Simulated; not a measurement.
# P2Te2Sm2N2CLi2, PBE: a self-consistent calculation at fixed positions

Program: an electronic-structure code (development build), plane waves with its own PAW datasets. The cell is a stack of two films. It was generated, and needn't be a real material.

## Input

Lengths are in Å, energies in eV and positions fractional. Keys for the starting density, mixing and convergence are left out.

```yaml
crystal:
  lattice:
    - [4.620354, 0.069649, -0.019011]
    - [0.07083, 4.718169, 0.031557]
    - [-0.042875, 0.069984, 10.428178]
  atoms:
    - { symbol: P, position: [0.437117, 0.763525, 0.338664] }
    - { symbol: P, position: [0.946139, 0.238126, 0.333106] }
    - { symbol: Te, position: [0.437171, 0.249963, 0.590797] }
    - { symbol: Te, position: [0.440108, 0.259565, 0.093683] }
    - { symbol: Sm, position: [0.94994, 0.753291, 0.179166] }
    - { symbol: Sm, position: [0.946562, 0.763248, 0.49734] }
    - { symbol: "N", position: [0.544411, 0.928977, 0.90285] }
    - { symbol: "N", position: [0.978953, 0.923525, 0.754607] }
    - { symbol: C, position: [0.768309, 0.928673, 0.824083] }
    - { symbol: Li, position: [0.266932, 0.684418, 0.827125] }
    - { symbol: Li, position: [0.255287, 0.17639, 0.827256] }
kpoints:
  mp_grid: { grid: [4, 4, 2], shift: [0.5, 0.5, 0.5] }
magnetization:
  spin_polarized: false
scf:
  occupations: { method: fermi_dirac }
  lower_state_search: "off"
hamiltonian:
  pseudopotentials: { kind: paw }
  xc: pbe
basis:
  ecutwfc: 420
```

## Result

- Free energy: -33385.1126 eV per cell, -3035.0102 eV per atom (its zero depends on the PAW datasets)
- Energy extrapolated to zero smearing: -33384.4306 eV per cell
- Valence electrons: 94
- k-points at the start of the run: 16
- Spin: not polarised

Electrons near each atom are the smooth valence density's integral over a sphere (radii in Å: P 1.39, Te 1.40, Sm 1.40, N 1.02, C 1.06, Li 1.40). The spheres may overlap, only waves up to 11 Å⁻¹ are summed, and the values aren't ionic charges.

| Atom | Electrons |
|---|---|
| P 1 | 4.30 |
| P 2 | 4.27 |
| Te 3 | 14.09 |
| Te 4 | 14.00 |
| Sm 5 | 13.74 |
| Sm 6 | 13.70 |
| N 7 | 5.14 |
| N 8 | 5.36 |
| C 9 | 4.99 |
| Li 10 | 3.34 |
| Li 11 | 3.44 |

Long-wave Fourier components of the smooth valence density, as its integral over the cell times exp(-iG·r), in electrons:

| h k l | d, Å | Re | Im |
|---|---|---|---|
| 0 0 1 | 10.427 | -5.06 | -5.95 |
| 0 0 2 | 5.214 | 4.10 | -16.0 |
| 0 1 0 | 4.716 | 11.7 | 3.99 |
| 1 0 0 | 4.619 | -0.55 | -1.83 |
| 0 1 1 | 4.319 | 8.98 | 3.95 |
| 0 1 -1 | 4.275 | -3.41 | -12.4 |
| 1 0 -1 | 4.236 | -12.5 | 6.37 |
| 1 0 1 | 4.210 | -5.92 | -9.69 |
| 0 1 2 | 3.521 | -18.5 | -0.49 |
| 0 0 3 | 3.476 | -23.1 | 0.63 |
| 0 1 -2 | 3.474 | 11.5 | -12.9 |
| 1 0 -2 | 3.472 | -5.14 | -8.95 |
| 1 0 2 | 3.443 | -14.4 | 6.52 |
| 1 1 0 | 3.351 | -11.9 | 36.9 |

This state isn't known to be the ground state.
